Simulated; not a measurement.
# NiCr2S4, r2SCAN: a self-consistent calculation at fixed positions

Program: an electronic-structure code (development build), plane waves with its own PAW datasets. The cell is strained, with displaced atoms. It was generated, and needn't be a real material.

## Input

Lengths are in Å, energies in eV and positions fractional. Keys for the starting density, mixing and convergence are left out.

```yaml
crystal:
  lattice:
    - [0.019189, 3.384057, -0.064893]
    - [6.038999, 0.033328, -0.043402]
    - [-2.865442, 1.781608, -5.422565]
  atoms:
    - { symbol: Ni, position: [0.488517, 0.489541, 0.003334] }
    - { symbol: Cr, position: [0.247858, 0.784981, 0.534338] }
    - { symbol: Cr, position: [0.732053, 0.238028, 0.469115] }
    - { symbol: S, position: [0.890017, 0.499563, 0.268548] }
    - { symbol: S, position: [0.118879, 0.514994, 0.720625] }
    - { symbol: S, position: [0.350287, 0.950542, 0.251824] }
    - { symbol: S, position: [0.591281, 0.067534, 0.779394] }
kpoints:
  mp_grid: { grid: [6, 4, 4], shift: [0.5, 0.0, 0.0] }
magnetization:
  spin_polarized: false
scf:
  occupations: { method: gaussian, width: 0.0407 }
  lower_state_search: "off"
hamiltonian:
  pseudopotentials: { kind: paw }
  xc: r2scan
basis:
  ecutwfc: 500
```

## Result

- Free energy: -16236.2936 eV per cell, -2319.4705 eV per atom (its zero depends on the PAW datasets)
- Energy extrapolated to zero smearing: -16236.2905 eV per cell
- Valence electrons: 70
- k-points at the start of the run: 48
- Spin: not polarised

Electrons near each atom are the smooth valence density's integral over a sphere (radii in Å: Ni 1.38, Cr 1.40, S 1.32). The spheres may overlap, only waves up to 11 Å⁻¹ are summed, and the values aren't ionic charges.

| Atom | Electrons |
|---|---|
| Ni 1 | 17.79 |
| Cr 2 | 13.53 |
| Cr 3 | 13.53 |
| S 4 | 5.54 |
| S 5 | 5.50 |
| S 6 | 5.45 |
| S 7 | 5.42 |

Long-wave Fourier components of the smooth valence density, as the integral over the cell of the density times exp(-iG·r), in electrons:

| h k l | d, Å | Re | Im |
|---|---|---|---|
| 0 0 1 | 5.408 | -7.96 | -0.21 |
| 0 1 0 | 5.347 | -13.2 | -1.40 |
| 0 1 -1 | 5.197 | -15.4 | -1.72 |
| 1 0 1 | 3.264 | -10.3 | -0.81 |
| 1 0 0 | 3.193 | -14.7 | -1.97 |
| 0 1 1 | 3.142 | -17.5 | -0.45 |
| 0 1 -2 | 3.050 | -18.6 | -2.54 |
| 0 2 -1 | 3.018 | 27.5 | -0.19 |
| 1 1 0 | 2.963 | 25.7 | 1.70 |
| 1 -1 1 | 2.938 | 26.9 | 1.64 |
| 0 0 2 | 2.704 | 20.6 | -0.34 |
| 0 2 0 | 2.674 | 3.64 | 3.37 |
| 1 1 1 | 2.655 | -9.21 | 1.82 |
| 1 -1 2 | 2.600 | 3.64 | -1.83 |

This state isn't known to be the ground state. Spin polarisation was switched off, and a magnetic state may lie much lower.
